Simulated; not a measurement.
# Bi3Gd2, PBE: a self-consistent calculation at fixed positions

Program: an electronic-structure code (development build), plane waves with its own PAW datasets. The cell is a crystal's, with a point defect. It was generated, and needn't be a real material.

## Input

Lengths are in Å, energies in eV and positions fractional. Keys for the starting density, mixing and convergence are left out.

```yaml
crystal:
  lattice:
    - [4.580525, -0.058575, 0.048748]
    - [-0.058575, 4.493098, -0.010054]
    - [0.100904, -0.02081, 9.007022]
  atoms:
    - { symbol: Bi, position: [0.000476, 0.016601, 0.964617] }
    - { symbol: Bi, position: [0.373782, 0.579058, 0.991152] }
    - { symbol: Bi, position: [0.449746, 0.101342, 0.650489] }
    - { symbol: Gd, position: [0.463245, 0.039762, 0.260368] }
    - { symbol: Gd, position: [0.03247, 0.470244, 0.732092] }
kpoints:
  mp_grid: { grid: [4, 4, 2], shift: [0.0, 0.0, 0.5] }
magnetization:
  spin_polarized: false
scf:
  occupations: { method: fermi_dirac, width: 0.0107 }
  lower_state_search: "off"
hamiltonian:
  pseudopotentials: { kind: paw }
  xc: pbe
basis:
  ecutwfc: 420
```

## Result

- Free energy: -55838.9349 eV per cell, -11167.7870 eV per atom (its zero depends on the PAW datasets)
- Energy extrapolated to zero smearing: -55838.9301 eV per cell
- Valence electrons: 81
- k-points at the start of the run: 16
- Spin: not polarised

Electrons near each atom are the smooth valence density's integral over a sphere (radii in Å: Bi 1.40, Gd 1.40). The spheres may overlap, only waves up to 11 Å⁻¹ are summed, and the values aren't ionic charges.

| Atom | Electrons |
|---|---|
| Bi 1 | 13.07 |
| Bi 2 | 13.07 |
| Bi 3 | 13.03 |
| Gd 4 | 15.77 |
| Gd 5 | 16.08 |

Long-wave Fourier components of the smooth valence density, as its integral over the cell times exp(-iG·r), in electrons:

| h k l | d, Å | Re | Im |
|---|---|---|---|
| 0 0 1 | 9.005 | 16.2 | 15.1 |
| 1 0 0 | 4.579 | -7.21 | -17.4 |
| 0 0 2 | 4.503 | -9.48 | -6.06 |
| 0 1 0 | 4.492 | 9.92 | -8.46 |
| 1 0 1 | 4.118 | 10.8 | 14.2 |
| 1 0 -1 | 4.046 | 5.32 | -24.1 |
| 0 1 -1 | 4.026 | -7.54 | 24.5 |
| 0 1 1 | 4.013 | 0.87 | -8.68 |
| 1 -1 0 | 3.249 | -14.2 | 1.38 |
| 1 0 2 | 3.246 | 2.40 | 6.64 |
| 0 1 -2 | 3.187 | 3.01 | 9.50 |
| 1 0 -2 | 3.176 | 6.29 | -7.18 |
| 0 1 2 | 3.174 | -6.76 | 9.53 |
| 1 1 0 | 3.166 | -13.6 | 4.61 |

This state isn't known to be the ground state.
